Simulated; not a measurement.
# Br8Tl4, PBE: a self-consistent calculation at fixed positions

Program: an electronic-structure code (development build), plane waves with its own PAW datasets. The cell is a known structure type with other elements put in, at an estimated volume. It was generated, and needn't be a real material.

## Input

Lengths are in Å, energies in eV and positions fractional. Keys for the starting density, mixing and convergence are left out.

```yaml
crystal:
  lattice:
    - [8.068394, 0.0, 0.0]
    - [0.0, 9.55112, 0.0]
    - [0.0, 0.0, 4.737416]
  atoms:
    - { symbol: Br, position: [0.8576, 0.0778, 0.25] }
    - { symbol: Br, position: [0.1424, 0.9222, 0.75] }
    - { symbol: Br, position: [0.3576, 0.4222, 0.25] }
    - { symbol: Br, position: [0.6424, 0.5778, 0.75] }
    - { symbol: Br, position: [0.4807, 0.8376, 0.25] }
    - { symbol: Br, position: [0.5193, 0.1624, 0.75] }
    - { symbol: Br, position: [0.9807, 0.6624, 0.25] }
    - { symbol: Br, position: [0.0193, 0.3376, 0.75] }
    - { symbol: Tl, position: [0.2657, 0.0884, 0.25] }
    - { symbol: Tl, position: [0.7343, 0.9116, 0.75] }
    - { symbol: Tl, position: [0.7657, 0.4116, 0.25] }
    - { symbol: Tl, position: [0.2343, 0.5884, 0.75] }
kpoints:
  mp_grid: { grid: [3, 2, 4], shift: [0.0, 0.5, 0.5] }
magnetization:
  spin_polarized: false
scf:
  occupations: { method: gaussian, width: 0.0177 }
  lower_state_search: "off"
hamiltonian:
  pseudopotentials: { kind: paw }
  xc: pbe
basis:
  ecutwfc: 420
```

## Result

- Free energy: -68046.8961 eV per cell, -5670.5747 eV per atom (its zero depends on the PAW datasets)
- Energy extrapolated to zero smearing: -68046.8916 eV per cell
- Valence electrons: 108
- k-points at the start of the run: 4
- Spin: not polarised

Electrons near each atom are the smooth valence density's integral over a sphere (radii in Å: Br 1.40, Tl 1.40). The spheres may overlap, only waves up to 11 Å⁻¹ are summed, and the values aren't ionic charges.

| Atom | Electrons |
|---|---|
| Br 1 | 5.96 |
| Br 2 | 5.96 |
| Br 3 | 5.96 |
| Br 4 | 5.96 |
| Br 5 | 5.99 |
| Br 6 | 5.99 |
| Br 7 | 5.99 |
| Br 8 | 5.99 |
| Tl 9 | 11.08 |
| Tl 10 | 11.08 |
| Tl 11 | 11.08 |
| Tl 12 | 11.08 |

Long-wave Fourier components of the smooth valence density, as its integral over the cell times exp(-iG·r), in electrons:

| h k l | d, Å | Re | Im |
|---|---|---|---|
| 1 1 0 | 6.163 | -2.96 | 0.00 |
| 1 -1 0 | 6.163 | -2.96 | 0.00 |
| 0 2 0 | 4.776 | 19.3 | 0.00 |
| 0 1 1 | 4.244 | -12.2 | 0.00 |
| 0 1 -1 | 4.244 | 12.2 | 0.00 |
| 1 2 0 | 4.110 | -18.7 | 0.00 |
| 1 -2 0 | 4.110 | 18.7 | 0.00 |
| 2 0 0 | 4.034 | -21.6 | 0.00 |
| 1 1 1 | 3.756 | -18.4 | 0.00 |
| 1 1 -1 | 3.756 | 18.4 | 0.00 |
| 1 -1 1 | 3.756 | -18.4 | 0.00 |
| 1 -1 -1 | 3.756 | 18.4 | 0.00 |
| 2 1 0 | 3.716 | 7.35 | 0.00 |
| 2 -1 0 | 3.716 | -7.35 | 0.00 |

This state isn't known to be the ground state.
